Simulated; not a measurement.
# Cl4Cd2, r2SCAN0: a self-consistent calculation at fixed positions

Program: an electronic-structure code (development build), plane waves with its own PAW datasets. The cell is a known structure type with other elements put in, then strained and with its atoms displaced. It was generated, and needn't be a real material.

## Input

Lengths are in Å, energies in eV and positions fractional. Keys for the starting density, mixing and convergence are left out.

```yaml
crystal:
  lattice:
    - [0.014518, 0.023346, 5.875033]
    - [5.85352, -0.026432, 0.014679]
    - [2.894977, 5.338083, -2.908276]
  atoms:
    - { symbol: Cl, position: [0.134786, 0.060171, 0.22517] }
    - { symbol: Cl, position: [0.905963, 0.907687, 0.812961] }
    - { symbol: Cl, position: [0.430919, 0.274727, 0.796433] }
    - { symbol: Cl, position: [0.587063, 0.709326, 0.216854] }
    - { symbol: Cd, position: [0.276539, 0.023831, 0.016161] }
    - { symbol: Cd, position: [0.754043, 0.978878, 0.039554] }
kpoints:
  mp_grid: { grid: [2, 2, 2], shift: [0, 0, 0] }
magnetization:
  spin_polarized: false
scf:
  occupations: { method: fermi_dirac, width: 0.032 }
hamiltonian:
  pseudopotentials: { kind: paw }
  xc: r2scan0
basis:
  ecutwfc: 500
```

## Result

The hybrid ran on the mesh above. Its free energy and density were then corrected to a 4×4×4 mesh, by adding the change that an r2SCAN run showed between the two meshes.

- Free energy: -20868.6265 eV per cell, -3478.1044 eV per atom (its zero depends on the PAW datasets)
- Valence electrons: 68
- k-points at the start of the run: 8
- Spin: not polarised

Electrons near each atom are the smooth valence density's integral over a sphere (radii in Å: Cl 1.28, Cd 1.40). The spheres may overlap, only waves up to 11 Å⁻¹ are summed, and the values aren't ionic charges.

| Atom | Electrons |
|---|---|
| Cl 1 | 6.76 |
| Cl 2 | 6.46 |
| Cl 3 | 6.76 |
| Cl 4 | 6.78 |
| Cd 5 | 20.03 |
| Cd 6 | 19.87 |

Long-wave Fourier components of the smooth valence density, as the integral over the cell of the density times exp(-iG·r), in electrons:

| h k l | d, Å | Re | Im |
|---|---|---|---|
| 0 0 1 | 5.363 | 39.7 | -6.42 |
| 1 0 0 | 5.170 | -3.89 | -0.27 |
| 0 1 0 | 5.158 | 41.4 | 0.64 |
| 1 0 -1 | 5.135 | -2.97 | -0.36 |
| 0 1 1 | 5.118 | 41.1 | -6.02 |
| 1 1 0 | 4.157 | -5.82 | 0.62 |
| 1 -1 -1 | 4.136 | -1.02 | -0.18 |
| 1 -1 0 | 3.295 | 14.6 | -2.47 |
| 1 1 -1 | 3.287 | 6.81 | 0.41 |
| 1 1 1 | 3.284 | -18.1 | 2.45 |
| 1 -1 -2 | 3.256 | -15.0 | -0.48 |
| 1 0 1 | 3.065 | -1.26 | 0.55 |
| 0 1 -1 | 3.063 | 23.9 | 4.84 |
| 1 0 -2 | 3.043 | -3.88 | -1.58 |

This state isn't known to be the ground state.
